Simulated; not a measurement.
# NaF11Zr2Pd, PBE: a self-consistent calculation at fixed positions

Program: an electronic-structure code (development build), plane waves with its own PAW datasets. The cell is strained, with displaced atoms. It was generated, and needn't be a real material.

## Input

Lengths are in Å, energies in eV and positions fractional. Keys for the starting density, mixing and convergence are left out.

```yaml
crystal:
  lattice:
    - [5.628536, -1.760308, 4.81302]
    - [-0.659903, 5.474589, 0.017003]
    - [-2.126098, -1.930075, 4.736182]
  atoms:
    - { symbol: Na, position: [4.7e-05, 0.010049, 0.017072] }
    - { symbol: F, position: [0.343505, 0.740308, 0.269189] }
    - { symbol: F, position: [0.656283, 0.268406, 0.721333] }
    - { symbol: F, position: [0.509301, 0.491012, 0.515176] }
    - { symbol: F, position: [0.689403, 0.18631, 0.238502] }
    - { symbol: F, position: [0.300975, 0.800688, 0.776516] }
    - { symbol: Zr, position: [0.228616, 0.500372, 0.498465] }
    - { symbol: Zr, position: [0.770241, 0.497046, 0.468396] }
    - { symbol: Pd, position: [0.488991, 0.000467, 0.005629] }
    - { symbol: F, position: [0.009303, 0.331375, 0.329198] }
    - { symbol: F, position: [0.991462, 0.645277, 0.667205] }
    - { symbol: F, position: [0.304349, 0.21724, 0.206234] }
    - { symbol: F, position: [0.707965, 0.771237, 0.788655] }
    - { symbol: F, position: [0.113294, 0.269012, 0.742281] }
    - { symbol: F, position: [0.89752, 0.717935, 0.253906] }
kpoints:
  mp_grid: { grid: [3, 4, 4], shift: [0.0, 0.0, 0.5] }
magnetization:
  spin_polarized: false
scf:
  occupations: { method: fermi_dirac }
  lower_state_search: "off"
hamiltonian:
  pseudopotentials: { kind: paw }
  xc: pbe
basis:
  ecutwfc: 420
```

## Result

- Free energy: -25731.5647 eV per cell, -1715.4376 eV per atom (its zero depends on the PAW datasets)
- Energy extrapolated to zero smearing: -25731.4512 eV per cell
- Valence electrons: 128
- k-points at the start of the run: 24
- Spin: not polarised

Electrons near each atom are the smooth valence density's integral over a sphere (radii in Å: Na 1.40, F 0.96, Zr 1.40, Pd 1.40). The spheres may overlap, only waves up to 11 Å⁻¹ are summed, and the values aren't ionic charges.

| Atom | Electrons |
|---|---|
| Na 1 | 8.50 |
| F 2 | 6.78 |
| F 3 | 6.76 |
| F 4 | 6.83 |
| F 5 | 6.81 |
| F 6 | 6.77 |
| Zr 7 | 10.94 |
| Zr 8 | 11.49 |
| Pd 9 | 17.16 |
| F 10 | 6.84 |
| F 11 | 6.81 |
| F 12 | 6.81 |
| F 13 | 6.75 |
| F 14 | 6.76 |
| F 15 | 6.85 |

Long-wave Fourier components of the smooth valence density, as its integral over the cell times exp(-iG·r), in electrons:

| h k l | d, Å | Re | Im |
|---|---|---|---|
| 1 0 0 | 6.956 | -4.24 | -1.03 |
| 0 1 0 | 5.111 | -4.81 | -1.42 |
| 0 0 1 | 5.094 | -4.91 | -2.51 |
| 1 0 1 | 4.765 | -11.4 | -2.82 |
| 1 -1 0 | 4.691 | -14.5 | -2.29 |
| 1 -1 1 | 4.368 | -5.45 | 1.28 |
| 0 1 -1 | 4.068 | 54.7 | 2.69 |
| 1 1 0 | 3.715 | -10.0 | -1.55 |
| 1 0 -1 | 3.667 | -6.76 | -1.42 |
| 2 0 0 | 3.478 | 3.56 | 0.86 |
| 2 -1 1 | 3.415 | 0.39 | -0.82 |
| 2 0 1 | 3.317 | 37.4 | 2.46 |
| 0 1 1 | 3.275 | 34.4 | -0.70 |
| 2 -1 0 | 3.263 | 37.8 | 3.70 |

This state isn't known to be the ground state.
